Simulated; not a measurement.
# F2GeSc6, PBE: a self-consistent calculation at fixed positions

Program: an electronic-structure code (development build), plane waves with its own PAW datasets. The cell is a known structure type with other elements put in, at an estimated volume. It was generated, and needn't be a real material.

## Input

Lengths are in Å, energies in eV and positions fractional. Keys for the starting density, mixing and convergence are left out.

```yaml
crystal:
  lattice:
    - [6.994931, 0.0, 0.0]
    - [-3.497465, 6.057792, 0.0]
    - [0.0, 0.0, 3.54378]
  atoms:
    - { symbol: F, position: [0.3333, 0.6667, 0.0] }
    - { symbol: F, position: [0.6667, 0.3333, 0.0] }
    - { symbol: Ge, position: [0.0, 0.0, 0.5] }
    - { symbol: Sc, position: [0.6126, 0.0, 0.5] }
    - { symbol: Sc, position: [0.3874, 0.3874, 0.5] }
    - { symbol: Sc, position: [0.0, 0.6126, 0.5] }
    - { symbol: Sc, position: [0.2386, 0.0, 0.0] }
    - { symbol: Sc, position: [0.7614, 0.7614, 0.0] }
    - { symbol: Sc, position: [0.0, 0.2386, 0.0] }
kpoints:
  mp_grid: { grid: [3, 3, 5], shift: [0.0, 0.0, 0.5] }
magnetization:
  spin_polarized: false
scf:
  occupations: { method: fermi_dirac }
  lower_state_search: "off"
hamiltonian:
  pseudopotentials: { kind: paw }
  xc: pbe
basis:
  ecutwfc: 420
```

## Result

- Free energy: -18725.7368 eV per cell, -2080.6374 eV per atom (its zero depends on the PAW datasets)
- Energy extrapolated to zero smearing: -18725.5934 eV per cell
- Valence electrons: 94
- k-points at the start of the run: 12
- Spin: not polarised

Electrons near each atom are the smooth valence density's integral over a sphere (radii in Å: F 0.96, Ge 1.40, Sc 1.40). The spheres may overlap, only waves up to 11 Å⁻¹ are summed, and the values aren't ionic charges.

| Atom | Electrons |
|---|---|
| F 1 | 6.62 |
| F 2 | 6.62 |
| Ge 3 | 13.93 |
| Sc 4 | 9.62 |
| Sc 5 | 9.62 |
| Sc 6 | 9.62 |
| Sc 7 | 10.02 |
| Sc 8 | 10.03 |
| Sc 9 | 10.02 |

Long-wave Fourier components of the smooth valence density, as its integral over the cell times exp(-iG·r), in electrons:

| h k l | d, Å | Re | Im |
|---|---|---|---|
| 0 1 0 | 6.058 | 12.2 | 0.00 |
| 1 0 0 | 6.058 | 12.2 | 0.00 |
| 1 -1 0 | 6.058 | 12.2 | 0.00 |
| 0 0 1 | 3.544 | 1.07 | 0.00 |
| 1 1 0 | 3.498 | 6.24 | 3.09 |
| 1 -2 0 | 3.498 | 6.24 | 3.09 |
| 2 -1 0 | 3.498 | 6.24 | -3.09 |
| 0 1 1 | 3.059 | -4.46 | 0.00 |
| 0 1 -1 | 3.059 | -4.46 | 0.00 |
| 1 0 1 | 3.059 | -4.46 | 0.00 |
| 1 0 -1 | 3.059 | -4.46 | 0.00 |
| 1 -1 1 | 3.059 | -4.46 | 0.00 |
| 1 -1 -1 | 3.059 | -4.46 | 0.00 |
| 0 2 0 | 3.029 | 6.27 | 0.00 |

This state isn't known to be the ground state.
